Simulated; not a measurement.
# O3Se2Ni2La2, PBE +U: a self-consistent calculation at fixed positions

Program: an electronic-structure code (development build), plane waves with its own PAW datasets. The cell is a known structure type with other elements put in, then strained and with its atoms displaced. It was generated, and needn't be a real material.

## Input

Lengths are in Å, energies in eV and positions fractional. Keys for the starting density, mixing and convergence are left out.

```yaml
crystal:
  lattice:
    - [-0.003022, 4.00818, 0.070694]
    - [3.964855, -0.003022, -0.009679]
    - [2.002819, 1.8426, -9.071107]
  atoms:
    - { symbol: O, position: [0.253957, 0.760461, 0.500061] }
    - { symbol: O, position: [0.748574, 0.238384, 0.493048] }
    - { symbol: O, position: [0.501277, 0.498567, 0.002807] }
    - { symbol: Se, position: [0.119281, 0.128742, 0.800616] }
    - { symbol: Se, position: [0.917466, 0.891795, 0.187772] }
    - { symbol: Ni, position: [0.00813, 0.510032, 0.003254], spin: 2.0 }
    - { symbol: Ni, position: [0.507087, 0.01704, 0.996902], spin: -2.0 }
    - { symbol: La, position: [0.698247, 0.691857, 0.623849] }
    - { symbol: La, position: [0.312388, 0.316958, 0.362353] }
kpoints:
  mp_grid: { grid: [5, 5, 2], shift: [0.0, 0.5, 0.5] }
magnetization:
  spin_polarized: true
scf:
  occupations: { method: fermi_dirac, width: 0.1065 }
hamiltonian:
  pseudopotentials: { kind: paw }
  xc: pbe
  hubbard:
    sites: [{ species: Ni, l: d, u_eff: 1.66 }]
    projectors: all-electron-ortho-atomic
basis:
  ecutwfc: 420
```

## Result

- Free energy: -36827.8910 eV per cell, -4091.9879 eV per atom (its zero depends on the PAW datasets)
- Energy extrapolated to zero smearing: -36827.8670 eV per cell
- Valence electrons: 108
- k-points at the start of the run: 25
- Spin: collinear
- Total spin moment of the cell: about 0.0 μB

Electrons near each atom are the smooth valence density's integral over a sphere (radii in Å: O 0.95, Se 1.40, Ni 1.38, La 1.40). The spheres may overlap, only waves up to 11 Å⁻¹ are summed, and the values aren't ionic charges. The spin moments are the program's own, from other spheres that don't overlap.

| Atom | Electrons | Spin moment, μB |
|---|---|---|
| O 1 | 5.76 | 0.00 |
| O 2 | 5.77 | 0.00 |
| O 3 | 5.70 | 0.00 |
| Se 4 | 15.10 | -0.01 |
| Se 5 | 15.16 | 0.01 |
| Ni 6 | 17.52 | 1.31 |
| Ni 7 | 17.56 | -1.29 |
| La 8 | 8.39 | 0.00 |
| La 9 | 8.36 | 0.00 |

Long-wave Fourier components of the smooth valence density, as its integral over the cell times exp(-iG·r), in electrons:

| h k l | d, Å | Re | Im |
|---|---|---|---|
| 0 0 1 | 9.097 | 26.2 | -0.54 |
| 0 0 2 | 4.549 | 26.2 | -1.32 |
| 1 0 0 | 3.942 | 10.8 | -2.27 |
| 1 0 1 | 3.884 | 11.0 | -2.27 |
| 0 1 1 | 3.878 | 11.5 | -0.75 |
| 0 1 0 | 3.870 | 9.55 | -1.75 |
| 1 0 -1 | 3.398 | -2.22 | 0.72 |
| 0 1 2 | 3.326 | 2.68 | 1.21 |
| 0 1 -1 | 3.311 | -5.25 | -1.04 |
| 1 0 2 | 3.290 | -1.63 | -0.31 |
| 0 0 3 | 3.032 | 9.69 | -2.14 |
| 1 -1 0 | 2.820 | -2.61 | -2.06 |
| 1 1 1 | 2.816 | -2.73 | 0.19 |
| 1 0 -2 | 2.742 | -30.3 | 5.40 |

This state isn't known to be the ground state.
